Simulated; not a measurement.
# O8Dy2V2, r2SCAN: a self-consistent calculation at fixed positions

Program: an electronic-structure code (development build), plane waves with its own PAW datasets. The cell matches entry 1526060 of the Crystallography Open Database, at 0.966 times its volume per atom.

## Input

Lengths are in Å, energies in eV and positions fractional. Keys for the starting density, mixing and convergence are left out.

```yaml
crystal:
  lattice:
    - [-3.53062263, 3.53062263, 3.12037248]
    - [3.53062263, -3.53062263, 3.12037248]
    - [3.53062263, 3.53062263, -3.12037248]
  atoms:
    - { symbol: O, position: [0.509, 0.324, 0.185] }
    - { symbol: O, position: [0.074, 0.389, 0.315] }
    - { symbol: O, position: [0.139, 0.324, 0.815] }
    - { symbol: O, position: [0.074, 0.759, 0.685] }
    - { symbol: O, position: [0.241, 0.926, 0.315] }
    - { symbol: O, position: [0.676, 0.491, 0.815] }
    - { symbol: O, position: [0.611, 0.926, 0.685] }
    - { symbol: O, position: [0.676, 0.861, 0.185] }
    - { symbol: Dy, position: [0.0, 0.0, 0.0] }
    - { symbol: Dy, position: [0.75, 0.25, 0.5] }
    - { symbol: V, position: [0.5, 0.5, 0.0] }
    - { symbol: V, position: [0.25, 0.75, 0.5] }
kpoints:
  mp_grid: { grid: [4, 4, 4], shift: [0.0, 0.0, 0.0] }
magnetization:
  spin_polarized: false
scf:
  occupations: { method: fermi_dirac, width: 0.0206 }
  lower_state_search: standard
hamiltonian:
  pseudopotentials: { kind: paw }
  xc: r2scan
basis:
  ecutwfc: 500
```

## Result

- Free energy: -31626.3109 eV per cell, -2635.5259 eV per atom (its zero depends on the PAW datasets)
- Energy extrapolated to zero smearing: -31626.2731 eV per cell
- Valence electrons: 114
- k-points at the start of the run: 36 (the crystal's symmetry wasn't imposed)
- Spin: not polarised

Electrons near each atom are the smooth valence density's integral over a sphere (radii in Å: O 0.95, Dy 1.40, V 1.40). The spheres may overlap, only waves up to 11 Å⁻¹ are summed, and the values aren't ionic charges.

| Atom | Electrons |
|---|---|
| O 1 | 5.78 |
| O 2 | 5.78 |
| O 3 | 5.78 |
| O 4 | 5.78 |
| O 5 | 5.78 |
| O 6 | 5.78 |
| O 7 | 5.78 |
| O 8 | 5.78 |
| Dy 9 | 17.85 |
| Dy 10 | 17.85 |
| V 11 | 14.88 |
| V 12 | 14.88 |

Long-wave Fourier components of the smooth valence density, as its integral over the cell times exp(-iG·r), in electrons:

| h k l | d, Å | Re | Im |
|---|---|---|---|
| 0 0 1 | 4.993 | 0.00 | 0.02 |
| 0 1 0 | 4.676 | 4.61 | -4.61 |
| 0 1 -1 | 4.676 | 4.61 | 4.61 |
| 1 0 0 | 4.676 | 4.62 | 4.62 |
| 1 0 -1 | 4.676 | 4.62 | -4.62 |
| 1 -1 1 | 3.531 | 51.9 | 0.00 |
| 1 -1 -1 | 3.531 | 51.9 | 0.00 |
| 0 1 1 | 2.818 | -3.04 | -3.04 |
| 0 1 -2 | 2.818 | -3.04 | 3.04 |
| 1 0 1 | 2.818 | -3.06 | 3.06 |
| 1 0 -2 | 2.818 | -3.06 | -3.06 |
| 1 -2 0 | 2.818 | -3.05 | 3.05 |
| 1 -2 1 | 2.818 | -3.05 | -3.05 |
| 2 -1 0 | 2.818 | -3.06 | 3.06 |

This state isn't known to be the ground state.
